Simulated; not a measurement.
# CrFe2S4, r2SCAN +U: a self-consistent calculation at fixed positions

Program: an electronic-structure code (development build), plane waves with its own PAW datasets. The cell is a known structure type with other elements put in, at an estimated volume. It was generated, and needn't be a real material.

## Input

Lengths are in Å, energies in eV and positions fractional. Keys for the starting density, mixing and convergence are left out.

```yaml
crystal:
  lattice:
    - [0.0, 3.4374602, 0.0]
    - [5.97032609, 0.0, 0.0]
    - [-2.88257233, 1.7187301, -5.59749196]
  atoms:
    - { symbol: Cr, position: [0.5, 0.5, 0.0] }
    - { symbol: Fe, position: [0.242, 0.7673, 0.516] }
    - { symbol: Fe, position: [0.758, 0.2327, 0.484] }
    - { symbol: S, position: [0.87, 0.478, 0.26] }
    - { symbol: S, position: [0.13, 0.522, 0.74] }
    - { symbol: S, position: [0.381, 0.942, 0.238] }
    - { symbol: S, position: [0.619, 0.058, 0.762] }
kpoints:
  mp_grid: { grid: [6, 4, 3], shift: [0.5, 0.5, 0.5] }
magnetization:
  spin_polarized: true
scf:
  occupations: { method: methfessel_paxton, width: 0.0123 }
hamiltonian:
  pseudopotentials: { kind: paw }
  xc: r2scan
  hubbard:
    projectors: all-electron-ortho-atomic
    sites:
      - { species: Cr, l: d, u: 7.33, j: 0.61 }
      - { species: Fe, l: d, u: 6.09, j: 0.53 }
basis:
  ecutwfc: 500
```

## Result

- Free energy: -15974.9433 eV per cell, -2282.1348 eV per atom (its zero depends on the PAW datasets)
- Energy extrapolated to zero smearing: -15974.9433 eV per cell
- Valence electrons: 70
- k-points at the start of the run: 36 (the crystal's symmetry wasn't imposed)
- Spin: collinear
- Total spin moment of the cell: about 10.0 μB

Electrons near each atom are the smooth valence density's integral over a sphere (radii in Å: Cr 1.40, Fe 1.40, S 1.32). The spheres may overlap, only waves up to 11 Å⁻¹ are summed, and the values aren't ionic charges. The spin moments are the program's own, from other spheres that don't overlap.

| Atom | Electrons | Spin moment, μB |
|---|---|---|
| Cr 1 | 13.43 | 3.27 |
| Fe 2 | 15.41 | 3.44 |
| Fe 3 | 15.41 | 3.44 |
| S 4 | 5.56 | -0.16 |
| S 5 | 5.56 | -0.16 |
| S 6 | 5.46 | -0.22 |
| S 7 | 5.46 | -0.22 |

Long-wave Fourier components of the smooth valence density, as its integral over the cell times exp(-iG·r), in electrons:

| h k l | d, Å | Re | Im |
|---|---|---|---|
| 0 0 1 | 5.598 | -15.9 | 0.00 |
| 0 1 0 | 5.308 | -9.32 | 0.00 |
| 0 1 -1 | 5.228 | -12.9 | 0.00 |
| 1 0 0 | 3.286 | -8.91 | 0.00 |
| 1 0 1 | 3.286 | -8.91 | 0.00 |
| 0 1 1 | 3.191 | -12.4 | 0.00 |
| 0 1 -2 | 3.139 | -11.6 | 0.00 |
| 0 2 -1 | 2.985 | 26.8 | 0.00 |
| 1 1 0 | 2.979 | 26.4 | 0.00 |
| 1 -1 1 | 2.979 | 26.4 | 0.00 |
| 0 0 2 | 2.799 | 21.0 | 0.00 |
| 0 2 0 | 2.654 | -4.87 | 0.00 |
| 1 1 1 | 2.640 | -19.0 | 0.00 |
| 1 -1 0 | 2.640 | -19.0 | 0.00 |

This state isn't known to be the ground state.
